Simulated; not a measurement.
# Br6Cr2Cs2, PBE: a self-consistent calculation at fixed positions

Program: an electronic-structure code (development build), plane waves with its own PAW datasets. The cell matches entry 2107039 of the Crystallography Open Database, at 1.023 times its volume per atom.

## Input

Lengths are in Å, energies in eV and positions fractional. Keys for the starting density, mixing and convergence are left out.

```yaml
crystal:
  lattice:
    - [3.823398, 6.622318, 0.0]
    - [-3.823398, 6.622318, 0.0]
    - [0.0, 0.0, 6.556411]
  atoms:
    - { symbol: Br, position: [0.1614, 0.6772, 0.2715] }
    - { symbol: Br, position: [0.3228, 0.8386, 0.7715] }
    - { symbol: Br, position: [0.1614, 0.1614, 0.2715] }
    - { symbol: Br, position: [0.8386, 0.3228, 0.7715] }
    - { symbol: Br, position: [0.6772, 0.1614, 0.2715] }
    - { symbol: Br, position: [0.8386, 0.8386, 0.7715] }
    - { symbol: Cr, position: [0.0, 0.0, 0.9954] }
    - { symbol: Cr, position: [0.0, 0.0, 0.4954] }
    - { symbol: Cs, position: [0.3333, 0.3334, 0.75] }
    - { symbol: Cs, position: [0.6666, 0.6667, 0.25] }
kpoints:
  mp_grid: { grid: [3, 3, 3], shift: [0.0, 0.0, 0.0] }
magnetization:
  spin_polarized: false
scf:
  occupations: { method: fermi_dirac }
  lower_state_search: "off"
hamiltonian:
  pseudopotentials: { kind: paw }
  xc: pbe
basis:
  ecutwfc: 420
```

## Result

- Free energy: -34803.9394 eV per cell, -3480.3939 eV per atom (its zero depends on the PAW datasets)
- Energy extrapolated to zero smearing: -34803.6710 eV per cell
- Valence electrons: 88
- k-points at the start of the run: 10
- Spin: not polarised

Electrons near each atom are the smooth valence density's integral over a sphere (radii in Å: Br 1.40, Cr 1.40, Cs 1.40). The spheres may overlap, only waves up to 11 Å⁻¹ are summed, and the values aren't ionic charges.

| Atom | Electrons |
|---|---|
| Br 1 | 6.07 |
| Br 2 | 6.07 |
| Br 3 | 6.07 |
| Br 4 | 6.07 |
| Br 5 | 6.07 |
| Br 6 | 6.07 |
| Cr 7 | 12.94 |
| Cr 8 | 12.94 |
| Cs 9 | 6.68 |
| Cs 10 | 6.68 |

Long-wave Fourier components of the smooth valence density, as the integral over the cell of the density times exp(-iG·r), in electrons:

| h k l | d, Å | Re | Im |
|---|---|---|---|
| 0 1 0 | 6.622 | 25.7 | 0.00 |
| 1 0 0 | 6.622 | 25.7 | 0.00 |
| 1 1 0 | 6.622 | 25.7 | 0.00 |
| 0 1 1 | 4.659 | 1.67 | 1.07 |
| 0 1 -1 | 4.659 | -1.67 | 1.08 |
| 1 0 1 | 4.659 | 1.67 | 1.08 |
| 1 0 -1 | 4.659 | -1.67 | 1.07 |
| 1 1 1 | 4.659 | -1.67 | -1.07 |
| 1 1 -1 | 4.659 | 1.67 | -1.07 |
| 1 -1 0 | 3.823 | 21.9 | 0.01 |
| 1 2 0 | 3.823 | 21.9 | 0.00 |
| 2 1 0 | 3.823 | 21.9 | 0.00 |
| 0 2 0 | 3.311 | 6.14 | 0.00 |
| 2 0 0 | 3.311 | 6.14 | 0.00 |

This state isn't known to be the ground state. Spin polarisation was switched off, and a magnetic state may lie much lower.
